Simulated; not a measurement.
# Pt4Si4Nd2, a composed functional: a self-consistent calculation at fixed positions

Program: an electronic-structure code (development build), plane waves with its own PAW datasets. The cell is a known structure type with other elements put in, at an estimated volume. It was generated, and needn't be a real material.

## Input

Lengths are in Å, energies in eV and positions fractional. Keys for the starting density, mixing and convergence are left out.

```yaml
crystal:
  lattice:
    - [4.147392, 0.0, 0.0]
    - [0.0, 4.147392, 0.0]
    - [0.0, 0.0, 9.729466]
  atoms:
    - { symbol: Pt, position: [0.0, 0.0, 0.0] }
    - { symbol: Pt, position: [0.5, 0.5, 0.0] }
    - { symbol: Si, position: [0.0, 0.0, 0.5] }
    - { symbol: Si, position: [0.5, 0.5, 0.5] }
    - { symbol: Pt, position: [0.0, 0.5, 0.376] }
    - { symbol: Pt, position: [0.5, 0.0, 0.624] }
    - { symbol: Si, position: [0.0, 0.5, 0.131] }
    - { symbol: Si, position: [0.5, 0.0, 0.869] }
    - { symbol: Nd, position: [0.0, 0.5, 0.744] }
    - { symbol: Nd, position: [0.5, 0.0, 0.256] }
kpoints:
  mp_grid: { grid: [4, 4, 2], shift: [0.0, 0.0, 0.5] }
magnetization:
  spin_polarized: false
scf:
  occupations: { method: gaussian, width: 0.0481 }
  lower_state_search: "off"
hamiltonian:
  pseudopotentials: { kind: paw }
  xc:
    exchange: { pbe: { weight: 1.0, kappa: 0.749, mu: 0.1088 } }
    correlation: { pbe: { weight: 1.0, beta: 0.0579 } }
basis:
  ecutwfc: 420
```

## Result

- Free energy: -66297.5623 eV per cell, -6629.7562 eV per atom (its zero depends on the PAW datasets)
- Energy extrapolated to zero smearing: -66297.5170 eV per cell
- Valence electrons: 116
- k-points at the start of the run: 6
- Spin: not polarised

Electrons near each atom are the smooth valence density's integral over a sphere (radii in Å: Pt 1.40, Si 1.40, Nd 1.40). The spheres may overlap, only waves up to 11 Å⁻¹ are summed, and the values aren't ionic charges.

| Atom | Electrons |
|---|---|
| Pt 1 | 17.28 |
| Pt 2 | 17.28 |
| Si 3 | 3.93 |
| Si 4 | 3.93 |
| Pt 5 | 17.47 |
| Pt 6 | 17.47 |
| Si 7 | 3.95 |
| Si 8 | 3.95 |
| Nd 9 | 11.57 |
| Nd 10 | 11.57 |

Long-wave Fourier components of the smooth valence density, as its integral over the cell times exp(-iG·r), in electrons:

| h k l | d, Å | Re | Im |
|---|---|---|---|
| 0 0 1 | 9.729 | 6.62 | 0.00 |
| 0 0 2 | 4.865 | 14.0 | 0.00 |
| 0 1 1 | 3.815 | 0.00 | 4.08 |
| 0 1 -1 | 3.815 | 0.00 | -4.08 |
| 1 0 1 | 3.815 | 0.00 | -4.08 |
| 1 0 -1 | 3.815 | 0.00 | 4.08 |
| 0 0 3 | 3.243 | 36.2 | 0.00 |
| 0 1 2 | 3.156 | 0.00 | -19.2 |
| 0 1 -2 | 3.156 | 0.00 | 19.2 |
| 1 0 2 | 3.156 | 0.00 | 19.2 |
| 1 0 -2 | 3.156 | 0.00 | -19.2 |
| 1 1 0 | 2.933 | -12.4 | 0.00 |
| 1 -1 0 | 2.933 | -12.4 | 0.00 |
| 1 1 1 | 2.808 | 32.3 | 0.00 |

This state isn't known to be the ground state.
